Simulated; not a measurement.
# HgYb, HSE06: a self-consistent calculation at fixed positions

Program: an electronic-structure code (development build), plane waves with its own PAW datasets. The cell matches entry 1523868 of the Crystallography Open Database, at 1.002 times its volume per atom.

## Input

Lengths are in Å, energies in eV and positions fractional. Keys for the starting density, mixing and convergence are left out.

```yaml
crystal:
  lattice:
    - [3.733725, 0.0, 0.0]
    - [0.0, 3.733725, 0.0]
    - [0.0, 0.0, 3.733725]
  atoms:
    - { symbol: Hg, position: [0.0, 0.0, 0.0] }
    - { symbol: Yb, position: [0.5, 0.5, 0.5] }
kpoints:
  mp_grid: { grid: [3, 3, 3], shift: [0, 0, 0] }
magnetization:
  spin_polarized: false
scf:
  occupations: { method: fermi_dirac }
hamiltonian:
  pseudopotentials: { kind: paw }
  xc: hse06
basis:
  ecutwfc: 420
```

## Result

The hybrid ran on the mesh above. Its free energy and density were then corrected to a 5×5×5 mesh, by adding the change that a PBE run showed between the two meshes.

- Free energy: -27611.5211 eV per cell, -13805.7605 eV per atom (its zero depends on the PAW datasets)
- Valence electrons: 44
- k-points at the start of the run: 4
- Spin: not polarised

Electrons near each atom are the smooth valence density's integral over a sphere (radii in Å: Hg 1.40, Yb 1.40). The spheres may overlap, only waves up to 11 Å⁻¹ are summed, and the values aren't ionic charges.

| Atom | Electrons |
|---|---|
| Hg 1 | 18.67 |
| Yb 2 | 22.11 |

Long-wave Fourier components of the smooth valence density, as its integral over the cell times exp(-iG·r), in electrons:

| h k l | d, Å | Re | Im |
|---|---|---|---|
| 0 0 1 | 3.734 | -3.82 | 0.00 |
| 0 1 0 | 3.734 | -3.82 | 0.00 |
| 1 0 0 | 3.734 | -3.82 | 0.00 |
| 0 1 1 | 2.640 | 26.4 | 0.00 |
| 0 1 -1 | 2.640 | 26.4 | 0.00 |
| 1 0 1 | 2.640 | 26.4 | 0.00 |
| 1 0 -1 | 2.640 | 26.4 | 0.00 |
| 1 1 0 | 2.640 | 26.4 | 0.00 |
| 1 -1 0 | 2.640 | 26.4 | 0.00 |
| 1 1 1 | 2.156 | -4.42 | 0.00 |
| 1 1 -1 | 2.156 | -4.42 | 0.00 |
| 1 -1 1 | 2.156 | -4.42 | 0.00 |
| 1 -1 -1 | 2.156 | -4.42 | 0.00 |
| 0 0 2 | 1.867 | 18.0 | 0.00 |

This state isn't known to be the ground state.
